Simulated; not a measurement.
# Se4Zr2Na2, PBE: a self-consistent calculation at fixed positions

Program: an electronic-structure code (development build), plane waves with its own PAW datasets. The cell is a known structure type with other elements put in, at an estimated volume. It was generated, and needn't be a real material.

## Input

Lengths are in Å, energies in eV and positions fractional. Keys for the starting density, mixing and convergence are left out.

```yaml
crystal:
  lattice:
    - [1.751035, 3.032877, 0.0]
    - [-1.751035, 3.032877, 0.0]
    - [0.0, 0.0, 15.481243]
  atoms:
    - { symbol: Se, position: [0.3333, 0.3334, 0.141] }
    - { symbol: Se, position: [0.6666, 0.6667, 0.641] }
    - { symbol: Se, position: [0.3333, 0.3334, 0.359] }
    - { symbol: Se, position: [0.6667, 0.6667, 0.859] }
    - { symbol: Zr, position: [0.0, 0.0, 0.25] }
    - { symbol: Zr, position: [0.0, 0.0, 0.75] }
    - { symbol: Na, position: [0.0, 0.0, 0.0] }
    - { symbol: Na, position: [0.0, 0.0, 0.5] }
kpoints:
  mp_grid: { grid: [6, 6, 2], shift: [0.0, 0.0, 0.5] }
magnetization:
  spin_polarized: false
scf:
  occupations: { method: gaussian, width: 0.223 }
  lower_state_search: "off"
hamiltonian:
  pseudopotentials: { kind: paw }
  xc: pbe
basis:
  ecutwfc: 420
```

## Result

- Free energy: -33226.4301 eV per cell, -4153.3038 eV per atom (its zero depends on the PAW datasets)
- Energy extrapolated to zero smearing: -33226.3590 eV per cell
- Valence electrons: 106
- k-points at the start of the run: 21
- Spin: not polarised

Electrons near each atom are the smooth valence density's integral over a sphere (radii in Å: Se 1.40, Zr 1.40, Na 1.40). The spheres may overlap, only waves up to 11 Å⁻¹ are summed, and the values aren't ionic charges.

| Atom | Electrons |
|---|---|
| Se 1 | 15.27 |
| Se 2 | 15.27 |
| Se 3 | 15.27 |
| Se 4 | 15.27 |
| Zr 5 | 10.27 |
| Zr 6 | 10.27 |
| Na 7 | 8.25 |
| Na 8 | 8.25 |

Long-wave Fourier components of the smooth valence density, as the integral over the cell of the density times exp(-iG·r), in electrons:

| h k l | d, Å | Re | Im |
|---|---|---|---|
| 0 0 2 | 7.741 | -16.4 | 0.00 |
| 0 0 4 | 3.870 | -16.8 | 0.00 |
| 0 1 0 | 3.033 | 3.38 | 0.01 |
| 1 0 0 | 3.033 | 3.39 | 0.00 |
| 1 1 0 | 3.033 | 3.39 | 0.00 |
| 0 1 1 | 2.976 | -29.2 | 0.01 |
| 0 1 -1 | 2.976 | 29.2 | -0.01 |
| 1 1 1 | 2.976 | 29.2 | 0.00 |
| 1 1 -1 | 2.976 | -29.2 | 0.01 |
| 1 0 1 | 2.976 | -29.2 | 0.00 |
| 1 0 -1 | 2.976 | 29.2 | 0.01 |
| 0 1 2 | 2.824 | 6.15 | 0.00 |
| 0 1 -2 | 2.824 | 6.15 | 0.00 |
| 1 1 2 | 2.824 | 6.15 | -0.01 |

This state isn't known to be the ground state.
